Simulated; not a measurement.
# B3N6NaSr4, a composed functional: a self-consistent calculation at fixed positions

Program: an electronic-structure code (development build), plane waves with its own PAW datasets. The cell is disordered. It was generated, and needn't be a real material.

## Input

Lengths are in Å, energies in eV and positions fractional. Keys for the starting density, mixing and convergence are left out.

```yaml
crystal:
  lattice:
    - [6.520708, -0.610099, 0.287213]
    - [0.316935, 4.883845, 0.34831]
    - [-0.488255, 1.4359, 6.885539]
  atoms:
    - { symbol: B, position: [0.146216, 0.771782, 0.518688] }
    - { symbol: B, position: [0.853417, 0.766198, 0.659462] }
    - { symbol: B, position: [0.665893, 0.916214, 0.888231] }
    - { symbol: "N", position: [0.848117, 0.057062, 0.430049] }
    - { symbol: "N", position: [0.845587, 0.635517, 0.01884] }
    - { symbol: "N", position: [0.048963, 0.599022, 0.851875] }
    - { symbol: "N", position: [0.728239, 0.115095, 0.635403] }
    - { symbol: "N", position: [0.557249, 0.9951, 0.107155] }
    - { symbol: "N", position: [0.33617, 0.206912, 0.113083] }
    - { symbol: Na, position: [0.248663, 0.615996, 0.234865] }
    - { symbol: Sr, position: [0.550166, 0.439856, 0.818508] }
    - { symbol: Sr, position: [0.712546, 0.572931, 0.363124] }
    - { symbol: Sr, position: [0.952029, 0.124301, 0.083197] }
    - { symbol: Sr, position: [0.122013, 0.222926, 0.641006] }
kpoints:
  mp_grid: { grid: [3, 4, 3], shift: [0.0, 0.0, 0.0] }
magnetization:
  spin_polarized: false
scf:
  occupations: { method: fermi_dirac }
  lower_state_search: "off"
hamiltonian:
  pseudopotentials: { kind: paw }
  xc: { exchange: r2scan, correlation: pbe }
basis:
  ecutwfc: 500
```

## Result

- Free energy: -18475.6754 eV per cell, -1319.6911 eV per atom (its zero depends on the PAW datasets)
- Energy extrapolated to zero smearing: -18475.5791 eV per cell
- Valence electrons: 88
- k-points at the start of the run: 19
- Spin: not polarised

Electrons near each atom are the smooth valence density's integral over a sphere (radii in Å: B 1.15, N 1.02, Na 1.40, Sr 1.40). The spheres may overlap, only waves up to 11 Å⁻¹ are summed, and the values aren't ionic charges.

| Atom | Electrons |
|---|---|
| B 1 | 2.34 |
| B 2 | 2.75 |
| B 3 | 2.66 |
| N 4 | 4.70 |
| N 5 | 4.71 |
| N 6 | 4.59 |
| N 7 | 4.75 |
| N 8 | 4.62 |
| N 9 | 4.54 |
| Na 10 | 8.36 |
| Sr 11 | 8.25 |
| Sr 12 | 8.19 |
| Sr 13 | 8.22 |
| Sr 14 | 8.22 |

Long-wave Fourier components of the smooth valence density, as its integral over the cell times exp(-iG·r), in electrons:

| h k l | d, Å | Re | Im |
|---|---|---|---|
| 0 0 1 | 6.788 | 6.20 | -2.00 |
| 1 0 0 | 6.548 | 8.26 | 9.60 |
| 1 0 -1 | 4.809 | -0.08 | -3.90 |
| 0 1 0 | 4.727 | -3.64 | -3.30 |
| 1 0 1 | 4.622 | -7.80 | -0.43 |
| 0 1 1 | 4.480 | 5.60 | -1.09 |
| 1 -1 0 | 3.858 | 5.29 | 5.06 |
| 1 1 0 | 3.808 | 1.53 | 5.59 |
| 1 -1 -1 | 3.767 | -6.14 | -7.25 |
| 1 1 1 | 3.632 | -7.60 | 1.67 |
| 0 1 -1 | 3.469 | -7.71 | 0.99 |
| 0 0 2 | 3.394 | -2.49 | -7.68 |
| 2 0 0 | 3.274 | -6.85 | -4.62 |
| 0 1 2 | 3.189 | -0.95 | -18.8 |

This state isn't known to be the ground state.
